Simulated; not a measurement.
# Sb4F12, a composed functional: a self-consistent calculation at fixed positions

Program: an electronic-structure code (development build), plane waves with its own PAW datasets. The cell is strained, with displaced atoms. It was generated, and needn't be a real material.

## Input

Lengths are in Å, energies in eV and positions fractional. Keys for the starting density, mixing and convergence are left out.

```yaml
crystal:
  lattice:
    - [7.44289, 3.712055, 0.077981]
    - [2.489745, -3.729536, 0.014534]
    - [-0.067844, -0.016728, -7.175577]
  atoms:
    - { symbol: Sb, position: [0.09485, 0.731626, 0.742392] }
    - { symbol: Sb, position: [0.601753, 0.226253, 0.788466] }
    - { symbol: Sb, position: [0.411687, 0.79113, 0.247096] }
    - { symbol: Sb, position: [0.881065, 0.361377, 0.228455] }
    - { symbol: F, position: [0.324229, 0.403443, 0.73523] }
    - { symbol: F, position: [0.766866, 0.915104, 0.736509] }
    - { symbol: F, position: [0.329018, 0.237942, 0.279126] }
    - { symbol: F, position: [0.870262, 0.770358, 0.234346] }
    - { symbol: F, position: [0.98725, 0.440978, 0.922631] }
    - { symbol: F, position: [0.527381, 0.911065, 0.912964] }
    - { symbol: F, position: [0.014538, 0.460881, 0.578647] }
    - { symbol: F, position: [0.538938, 0.910267, 0.565253] }
    - { symbol: F, position: [0.215775, 0.841749, 0.078265] }
    - { symbol: F, position: [0.706873, 0.3163, 0.091883] }
    - { symbol: F, position: [0.215906, 0.798622, 0.435678] }
    - { symbol: F, position: [0.714983, 0.319016, 0.417208] }
kpoints:
  mp_grid: { grid: [2, 4, 3], shift: [0.0, 0.0, 0.0] }
magnetization:
  spin_polarized: false
scf:
  occupations: { method: fermi_dirac }
  lower_state_search: "off"
hamiltonian:
  pseudopotentials: { kind: paw }
  xc: { exchange: r2scan, correlation: pbesol }
basis:
  ecutwfc: 500
```

## Result

- Free energy: -35770.4664 eV per cell, -2235.6541 eV per atom (its zero depends on the PAW datasets)
- Energy extrapolated to zero smearing: -35770.4664 eV per cell
- Valence electrons: 144
- k-points at the start of the run: 14
- Spin: not polarised

Electrons near each atom are the smooth valence density's integral over a sphere (radii in Å: Sb 1.40, F 0.96). The spheres may overlap, only waves up to 11 Å⁻¹ are summed, and the values aren't ionic charges.

| Atom | Electrons |
|---|---|
| Sb 1 | 12.93 |
| Sb 2 | 13.33 |
| Sb 3 | 12.82 |
| Sb 4 | 13.87 |
| F 5 | 6.70 |
| F 6 | 6.82 |
| F 7 | 6.72 |
| F 8 | 6.84 |
| F 9 | 6.73 |
| F 10 | 6.82 |
| F 11 | 6.80 |
| F 12 | 6.71 |
| F 13 | 6.75 |
| F 14 | 6.90 |
| F 15 | 6.72 |
| F 16 | 6.77 |

Long-wave Fourier components of the smooth valence density, as the integral over the cell of the density times exp(-iG·r), in electrons:

| h k l | d, Å | Re | Im |
|---|---|---|---|
| 1 0 0 | 8.250 | -2.30 | 4.77 |
| 0 0 1 | 7.175 | 1.66 | -0.52 |
| 1 0 -1 | 5.463 | -0.10 | 6.01 |
| 1 0 1 | 5.366 | -0.52 | 3.77 |
| 0 1 0 | 4.449 | -3.56 | 4.43 |
| 1 1 0 | 4.139 | 1.37 | 3.89 |
| 2 0 0 | 4.125 | 0.45 | 1.40 |
| 0 1 -1 | 3.788 | 1.04 | -6.31 |
| 0 1 1 | 3.774 | 0.54 | -0.74 |
| 1 -1 0 | 3.725 | -50.8 | -8.15 |
| 1 1 -1 | 3.606 | 41.5 | 6.30 |
| 2 0 -1 | 3.605 | -35.9 | -14.8 |
| 0 0 2 | 3.587 | -34.8 | -0.47 |
| 1 1 1 | 3.565 | -36.8 | -13.3 |

This state isn't known to be the ground state.
